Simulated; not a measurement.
# CsO2, PBEsol: a self-consistent calculation at fixed positions

Program: an electronic-structure code (development build), plane waves with its own PAW datasets. The cell is a known structure type with other elements put in, then strained and with its atoms displaced. It was generated, and needn't be a real material.

## Input

Lengths are in Å, energies in eV and positions fractional. Keys for the starting density, mixing and convergence are left out.

```yaml
crystal:
  lattice:
    - [0.004195, 2.886119, 2.879532]
    - [3.099318, -0.058993, 2.94272]
    - [3.148169, 2.998158, -0.107843]
  atoms:
    - { symbol: Cs, position: [0.015871, 0.981437, 0.027927] }
    - { symbol: O, position: [0.234231, 0.236434, 0.333188] }
    - { symbol: O, position: [0.823223, 0.655867, 0.744208] }
kpoints:
  mp_grid: { grid: [5, 5, 5], shift: [0.0, 0.5, 0.0] }
magnetization:
  spin_polarized: false
scf:
  occupations: { method: fermi_dirac }
  lower_state_search: "off"
hamiltonian:
  pseudopotentials: { kind: paw }
  xc: pbesol
basis:
  ecutwfc: 420
```

## Result

- Free energy: -6700.4580 eV per cell, -2233.4860 eV per atom (its zero depends on the PAW datasets)
- Energy extrapolated to zero smearing: -6700.3811 eV per cell
- Valence electrons: 21
- k-points at the start of the run: 63
- Spin: not polarised

Electrons near each atom are the smooth valence density's integral over a sphere (radii in Å: Cs 1.40, O 0.95). The spheres may overlap, only waves up to 11 Å⁻¹ are summed, and the values aren't ionic charges.

| Atom | Electrons |
|---|---|
| Cs 1 | 6.65 |
| O 2 | 5.31 |
| O 3 | 5.32 |

Long-wave Fourier components of the smooth valence density, as its integral over the cell times exp(-iG·r), in electrons:

| h k l | d, Å | Re | Im |
|---|---|---|---|
| 0 0 1 | 3.589 | 1.35 | -0.07 |
| 0 1 0 | 3.514 | 1.58 | -0.31 |
| 1 1 1 | 3.416 | 6.03 | -0.77 |
| 1 0 0 | 3.410 | 6.25 | -0.85 |
| 0 1 1 | 3.121 | -4.57 | -0.92 |
| 1 0 1 | 2.968 | -5.16 | 2.78 |
| 1 1 0 | 2.961 | -5.70 | -1.31 |
| 1 1 2 | 2.169 | 6.19 | -2.13 |
| 1 0 -1 | 2.163 | 6.41 | 0.43 |
| 0 1 -1 | 2.159 | 6.44 | 3.89 |
| 1 2 1 | 2.133 | 6.28 | 1.36 |
| 1 -1 0 | 2.133 | 5.62 | -2.91 |
| 2 1 1 | 2.038 | 6.20 | -1.68 |
| 0 1 2 | 1.891 | 4.21 | -0.63 |

This state isn't known to be the ground state.
